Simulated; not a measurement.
# Sb4K4Al3O6, r2SCAN: a self-consistent calculation at fixed positions

Program: an electronic-structure code (development build), plane waves with its own PAW datasets. The system is an isolated atom, molecule or cluster in a periodic box.

## Input

Lengths are in Å, energies in eV and positions fractional. Keys for the starting density, mixing and convergence are left out.

```yaml
crystal:
  lattice:
    - [15.153216, 0.0, 0.0]
    - [0.0, 15.670067, 0.0]
    - [0.0, 0.0, 15.86222]
  atoms:
    - { symbol: Sb, position: [0.292697139, 0.431463591, 0.360583524] }
    - { symbol: K, position: [0.550921889, 0.548708343, 0.27961426] }
    - { symbol: Sb, position: [0.307655685, 0.599448493, 0.660584527] }
    - { symbol: K, position: [0.691873641, 0.588774099, 0.454598253] }
    - { symbol: K, position: [0.565500153, 0.716956982, 0.590619149] }
    - { symbol: Sb, position: [0.49730595, 0.496079911, 0.504327003] }
    - { symbol: Al, position: [0.424124042, 0.670706801, 0.414589967] }
    - { symbol: O, position: [0.571813199, 0.447195405, 0.432077543] }
    - { symbol: O, position: [0.505209075, 0.609544396, 0.451683301] }
    - { symbol: O, position: [0.582410117, 0.530524761, 0.587864461] }
    - { symbol: O, position: [0.323825784, 0.628199774, 0.440491282] }
    - { symbol: Sb, position: [0.446720713, 0.283043018, 0.62520333] }
    - { symbol: K, position: [0.707302861, 0.392773348, 0.541110026] }
    - { symbol: Al, position: [0.559827759, 0.35233787, 0.382191908] }
    - { symbol: O, position: [0.461990832, 0.312618203, 0.414621385] }
    - { symbol: Al, position: [0.578047476, 0.518934114, 0.690276812] }
    - { symbol: O, position: [0.482760214, 0.47251635, 0.72038574] }
kpoints:
  mp_grid: { grid: [1, 1, 1], shift: [0.0, 0.0, 0.0] }
magnetization:
  spin_polarized: true
scf:
  occupations: { method: fermi_dirac, width: 0.0285 }
hamiltonian:
  pseudopotentials: { kind: paw }
  xc: r2scan
basis:
  ecutwfc: 500
```

## Result

- Free energy: -37187.5091 eV per cell, -2187.5005 eV per atom (its zero depends on the PAW datasets)
- Energy extrapolated to zero smearing: -37187.5090 eV per cell
- Valence electrons: 141
- k-points at the start of the run: 1
- Spin: collinear
- Total spin moment of the cell: about 7.0 μB

Electrons near each atom are the smooth valence density's integral over a sphere (radii in Å: Sb 1.40, K 1.40, Al 1.40, O 0.95). The spheres may overlap, only waves up to 11 Å⁻¹ are summed, and the values aren't ionic charges. The spin moments are the program's own, from other spheres that don't overlap.

| Atom | Electrons | Spin moment, μB |
|---|---|---|
| Sb 1 | 12.79 | 1.47 |
| K 2 | 7.79 | 0.00 |
| Sb 3 | 12.80 | 1.67 |
| K 4 | 7.83 | 0.02 |
| K 5 | 7.79 | 0.00 |
| Sb 6 | 13.88 | 0.00 |
| Al 7 | 3.51 | -0.03 |
| O 8 | 5.98 | -0.01 |
| O 9 | 5.87 | -0.02 |
| O 10 | 5.90 | -0.02 |
| O 11 | 5.56 | -0.06 |
| Sb 12 | 12.79 | 1.57 |
| K 13 | 7.80 | 0.01 |
| Al 14 | 3.49 | -0.02 |
| O 15 | 5.59 | -0.02 |
| Al 16 | 3.72 | -0.02 |
| O 17 | 5.58 | -0.05 |

Long-wave Fourier components of the smooth valence density, as its integral over the cell times exp(-iG·r), in electrons:

| h k l | d, Å | Re | Im |
|---|---|---|---|
| 0 0 1 | 15.862 | -101 | 6.62 |
| 0 1 0 | 15.670 | -101 | -1.02 |
| 1 0 0 | 15.153 | -97.6 | -11.8 |
| 0 1 1 | 11.148 | 69.2 | 1.97 |
| 0 1 -1 | 11.148 | 73.7 | -0.77 |
| 1 0 1 | 10.957 | 71.4 | -4.84 |
| 1 0 -1 | 10.957 | 68.6 | 10.1 |
| 1 1 0 | 10.893 | 66.2 | 10.6 |
| 1 -1 0 | 10.893 | 68.7 | 3.25 |
| 1 1 1 | 8.980 | -49.8 | 4.42 |
| 1 1 -1 | 8.980 | -43.6 | -9.24 |
| 1 -1 1 | 8.980 | -44.9 | -3.93 |
| 1 -1 -1 | 8.980 | -51.0 | 7.63 |
| 0 0 2 | 7.931 | 27.0 | -3.98 |

This state isn't known to be the ground state.
